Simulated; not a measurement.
# Be2Rh4S8, r2SCAN: a self-consistent calculation at fixed positions

Program: an electronic-structure code (development build), plane waves with its own PAW datasets. The cell is a known structure type with other elements put in, at an estimated volume. It was generated, and needn't be a real material.

## Input

Lengths are in Å, energies in eV and positions fractional. Keys for the starting density, mixing and convergence are left out.

```yaml
crystal:
  lattice:
    - [0.0, 4.8732476, 4.8732476]
    - [4.8732476, 0.0, 4.8732476]
    - [4.8732476, 4.8732476, 0.0]
  atoms:
    - { symbol: Be, position: [0.0, 0.0, 0.0] }
    - { symbol: Be, position: [0.25, 0.25, 0.25] }
    - { symbol: Rh, position: [0.625, 0.625, 0.625] }
    - { symbol: Rh, position: [0.125, 0.625, 0.625] }
    - { symbol: Rh, position: [0.625, 0.625, 0.125] }
    - { symbol: Rh, position: [0.625, 0.125, 0.625] }
    - { symbol: S, position: [0.384, 0.384, 0.384] }
    - { symbol: S, position: [0.402, 0.866, 0.866] }
    - { symbol: S, position: [0.384, 0.384, 0.848] }
    - { symbol: S, position: [0.866, 0.402, 0.866] }
    - { symbol: S, position: [0.848, 0.384, 0.384] }
    - { symbol: S, position: [0.866, 0.866, 0.866] }
    - { symbol: S, position: [0.384, 0.848, 0.384] }
    - { symbol: S, position: [0.866, 0.866, 0.402] }
kpoints:
  mp_grid: { grid: [3, 3, 3], shift: [0.0, 0.0, 0.0] }
magnetization:
  spin_polarized: false
scf:
  occupations: { method: tetrahedron }
  lower_state_search: "off"
hamiltonian:
  pseudopotentials: { kind: paw }
  xc: r2scan
basis:
  ecutwfc: 500
```

## Result

- Free energy: -33104.3009 eV per cell, -2364.5929 eV per atom (its zero depends on the PAW datasets)
- Valence electrons: 120
- k-points at the start of the run: 4
- Spin: not polarised

Electrons near each atom are the smooth valence density's integral over a sphere (radii in Å: Be 1.31, Rh 1.40, S 1.32). The spheres may overlap, only waves up to 11 Å⁻¹ are summed, and the values aren't ionic charges.

| Atom | Electrons |
|---|---|
| Be 1 | 1.76 |
| Be 2 | 1.76 |
| Rh 3 | 16.63 |
| Rh 4 | 16.63 |
| Rh 5 | 16.63 |
| Rh 6 | 16.63 |
| S 7 | 5.55 |
| S 8 | 5.55 |
| S 9 | 5.55 |
| S 10 | 5.55 |
| S 11 | 5.55 |
| S 12 | 5.55 |
| S 13 | 5.55 |
| S 14 | 5.55 |

Long-wave Fourier components of the smooth valence density, as its integral over the cell times exp(-iG·r), in electrons:

| h k l | d, Å | Re | Im |
|---|---|---|---|
| 0 1 0 | 5.627 | -21.7 | 21.7 |
| 1 0 0 | 5.627 | -21.7 | 21.7 |
| 1 1 1 | 5.627 | -21.7 | -21.7 |
| 0 0 1 | 5.627 | -21.7 | 21.7 |
| 1 -1 0 | 3.446 | 1.58 | 0.00 |
| 1 2 1 | 3.446 | 1.58 | 0.00 |
| 2 1 1 | 3.446 | 1.58 | 0.00 |
| 0 1 -1 | 3.446 | 1.58 | 0.00 |
| 1 0 -1 | 3.446 | 1.58 | 0.00 |
| 1 1 2 | 3.446 | 1.58 | 0.00 |
| 0 2 1 | 2.939 | 14.9 | 14.9 |
| 1 2 0 | 2.939 | 14.9 | 14.9 |
| 1 -1 1 | 2.939 | 14.9 | -14.9 |
| 1 -1 -1 | 2.939 | 14.9 | 14.9 |

This state isn't known to be the ground state.
